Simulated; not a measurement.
# Cu3Sn, r2SCAN: a self-consistent calculation at fixed positions

Program: an electronic-structure code (development build), plane waves with its own PAW datasets. The cell is a known structure type with other elements put in, at an estimated volume. It was generated, and needn't be a real material.

## Input

Lengths are in Å, energies in eV and positions fractional. Keys for the starting density, mixing and convergence are left out.

```yaml
crystal:
  lattice:
    - [3.93466667, 0.0, 0.0]
    - [0.0, 3.93466667, 0.0]
    - [0.0, 0.0, 3.93466667]
  atoms:
    - { symbol: Cu, position: [0.0, 0.5, 0.5], spin: 1.0 }
    - { symbol: Cu, position: [0.5, 0.0, 0.5], spin: 1.0 }
    - { symbol: Cu, position: [0.5, 0.5, 0.0], spin: 1.0 }
    - { symbol: Sn, position: [0.0, 0.0, 0.0] }
kpoints:
  mp_grid: { grid: [5, 5, 5], shift: [0.5, 0.5, 0.5] }
magnetization:
  spin_polarized: true
scf:
  occupations: { method: fermi_dirac }
hamiltonian:
  pseudopotentials: { kind: paw }
  xc: r2scan
basis:
  ecutwfc: 500
```

## Result

- Free energy: -25931.8883 eV per cell, -6482.9721 eV per atom (its zero depends on the PAW datasets)
- Energy extrapolated to zero smearing: -25931.8521 eV per cell
- Valence electrons: 71
- k-points at the start of the run: 10
- Spin: collinear, with every site's spin moment under 0.01 μB

Electrons near each atom are the smooth valence density's integral over a sphere (radii in Å: Cu 1.40, Sn 1.40). The spheres may overlap, only waves up to 11 Å⁻¹ are summed, and the values aren't ionic charges.

| Atom | Electrons |
|---|---|
| Cu 1 | 18.45 |
| Cu 2 | 18.45 |
| Cu 3 | 18.45 |
| Sn 4 | 12.31 |

Long-wave Fourier components of the smooth valence density, as the integral over the cell of the density times exp(-iG·r), in electrons:

| h k l | d, Å | Re | Im |
|---|---|---|---|
| 0 0 1 | 3.935 | -6.24 | 0.00 |
| 0 1 0 | 3.935 | -6.24 | 0.00 |
| 1 0 0 | 3.935 | -6.24 | 0.00 |
| 0 1 1 | 2.782 | -6.43 | 0.00 |
| 0 1 -1 | 2.782 | -6.43 | 0.00 |
| 1 0 1 | 2.782 | -6.43 | 0.00 |
| 1 0 -1 | 2.782 | -6.43 | 0.00 |
| 1 1 0 | 2.782 | -6.43 | 0.00 |
| 1 -1 0 | 2.782 | -6.43 | 0.00 |
| 1 1 1 | 2.272 | 43.6 | 0.00 |
| 1 1 -1 | 2.272 | 43.6 | 0.00 |
| 1 -1 1 | 2.272 | 43.6 | 0.00 |
| 1 -1 -1 | 2.272 | 43.6 | 0.00 |
| 0 0 2 | 1.967 | 38.8 | 0.00 |

This state isn't known to be the ground state.
